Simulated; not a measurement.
# Li2Cl2, a composed functional: a self-consistent calculation at fixed positions

Program: an electronic-structure code (development build), plane waves with its own PAW datasets. The cell is a slab in vacuum. It was generated, and needn't be a real material.

## Input

Lengths are in Å, energies in eV and positions fractional. Keys for the starting density, mixing and convergence are left out.

```yaml
crystal:
  lattice:
    - [7.914671, 0.0, 0.0]
    - [0.784025, -3.43127, 0.0]
    - [0.0, 0.0, 18.71426192]
  atoms:
    - { symbol: Li, position: [0.070693, 0.092927, 0.45419905] }
    - { symbol: Li, position: [0.470419, 0.378743, 0.52036685] }
    - { symbol: Cl, position: [0.791622, 0.236643, 0.48374849] }
    - { symbol: Cl, position: [0.163688, 0.561821, 0.54580095] }
kpoints:
  mp_grid: { grid: [3, 5, 1], shift: [0.0, 0.5, 0.0] }
magnetization:
  spin_polarized: false
scf:
  occupations: { method: fermi_dirac, width: 0.0241 }
  lower_state_search: "off"
hamiltonian:
  pseudopotentials: { kind: paw }
  xc: { exchange: { pbe: 0.29, slater: 0.71 }, correlation: pbe }
efield:
  axis: 3
  dipole_correction: true
basis:
  ecutwfc: 420
```

## Result

- Free energy: -2488.4679 eV per cell, -622.1170 eV per atom (its zero depends on the PAW datasets)
- Energy extrapolated to zero smearing: -2488.4679 eV per cell
- Valence electrons: 20
- k-points at the start of the run: 8
- Spin: not polarised

Electrons near each atom are the smooth valence density's integral over a sphere (radii in Å: Li 1.40, Cl 1.28). The spheres may overlap, only waves up to 11 Å⁻¹ are summed, and the values aren't ionic charges.

| Atom | Electrons |
|---|---|
| Li 1 | 2.66 |
| Li 2 | 2.40 |
| Cl 3 | 6.17 |
| Cl 4 | 6.14 |

Long-wave Fourier components of the smooth valence density, as its integral over the cell times exp(-iG·r), in electrons:

| h k l | d, Å | Re | Im |
|---|---|---|---|
| 0 0 1 | 18.714 | -19.2 | 0.88 |
| 0 0 2 | 9.357 | 17.0 | -1.54 |
| 1 0 0 | 7.716 | 4.93 | -0.64 |
| 1 0 1 | 7.133 | -2.59 | 0.34 |
| 1 0 -1 | 7.133 | -6.69 | 0.52 |
| 0 0 3 | 6.238 | -13.8 | 1.84 |
| 1 0 2 | 5.953 | 0.07 | 0.41 |
| 1 0 -2 | 5.953 | 7.53 | -0.10 |
| 1 0 3 | 4.851 | 2.17 | -1.47 |
| 1 0 -3 | 4.851 | -7.39 | -0.41 |
| 0 0 4 | 4.679 | 10.2 | -1.76 |
| 1 0 4 | 4.001 | -3.84 | 2.66 |
| 1 0 -4 | 4.001 | 6.40 | 0.84 |
| 2 0 0 | 3.858 | -3.42 | -2.55 |

This state isn't known to be the ground state.
